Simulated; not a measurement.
# NS2Cl6Sb, PBE: a self-consistent calculation at fixed positions

Program: an electronic-structure code (development build), plane waves with its own PAW datasets. The cell is strained, with displaced atoms. It was generated, and needn't be a real material.

## Input

Lengths are in Å, energies in eV and positions fractional. Keys for the starting density, mixing and convergence are left out.

```yaml
crystal:
  lattice:
    - [0.101321, 0.258284, 7.253028]
    - [4.620937, -3.785504, 3.547455]
    - [4.529927, 3.797525, -3.41419]
  atoms:
    - { symbol: "N", position: [0.998819, 0.50242, 0.508436] }
    - { symbol: S, position: [0.187604, 0.318595, 0.681579] }
    - { symbol: S, position: [0.830206, 0.681169, 0.325693] }
    - { symbol: Cl, position: [0.297116, 0.705606, 0.292127] }
    - { symbol: Cl, position: [0.703215, 0.29159, 0.706587] }
    - { symbol: Sb, position: [0.001686, 0.998023, 0.001892] }
    - { symbol: Cl, position: [0.243958, 0.174996, 0.18038] }
    - { symbol: Cl, position: [0.236918, 0.825162, 0.823186] }
    - { symbol: Cl, position: [0.760101, 0.181693, 0.175349] }
    - { symbol: Cl, position: [0.763436, 0.817852, 0.831631] }
kpoints:
  mp_grid: { grid: [3, 3, 3], shift: [0.5, 0.5, 0.0] }
magnetization:
  spin_polarized: false
scf:
  occupations: { method: fermi_dirac }
  lower_state_search: "off"
hamiltonian:
  pseudopotentials: { kind: paw }
  xc: pbe
basis:
  ecutwfc: 420
```

## Result

- Free energy: -15151.8215 eV per cell, -1515.1822 eV per atom (its zero depends on the PAW datasets)
- Energy extrapolated to zero smearing: -15151.8215 eV per cell
- Valence electrons: 74
- k-points at the start of the run: 14
- Spin: not polarised

Electrons near each atom are the smooth valence density's integral over a sphere (radii in Å: N 1.02, S 1.32, Cl 1.28, Sb 1.40). The spheres may overlap, only waves up to 11 Å⁻¹ are summed, and the values aren't ionic charges.

| Atom | Electrons |
|---|---|
| N 1 | 5.74 |
| S 2 | 6.17 |
| S 3 | 6.15 |
| Cl 4 | 6.26 |
| Cl 5 | 6.25 |
| Sb 6 | 13.37 |
| Cl 7 | 6.20 |
| Cl 8 | 6.24 |
| Cl 9 | 6.24 |
| Cl 10 | 6.21 |

Long-wave Fourier components of the smooth valence density, as its integral over the cell times exp(-iG·r), in electrons:

| h k l | d, Å | Re | Im |
|---|---|---|---|
| 0 0 1 | 5.950 | 11.6 | -0.02 |
| 0 1 0 | 5.944 | 11.3 | 0.19 |
| 1 1 0 | 5.755 | 11.1 | 0.52 |
| 1 0 -1 | 5.598 | 11.1 | 0.09 |
| 1 0 0 | 5.516 | 18.7 | -0.32 |
| 1 1 -1 | 5.131 | 18.5 | 0.21 |
| 0 1 1 | 4.574 | 21.0 | -0.12 |
| 0 1 -1 | 3.913 | 20.2 | 0.57 |
| 2 1 -1 | 3.618 | 11.2 | -0.35 |
| 1 1 1 | 3.561 | 13.1 | -0.34 |
| 1 -1 -1 | 3.483 | 12.7 | -0.14 |
| 1 2 0 | 3.448 | 13.0 | -0.47 |
| 1 0 -2 | 3.382 | 13.2 | 0.83 |
| 1 0 1 | 3.328 | 3.01 | 0.17 |

This state isn't known to be the ground state.
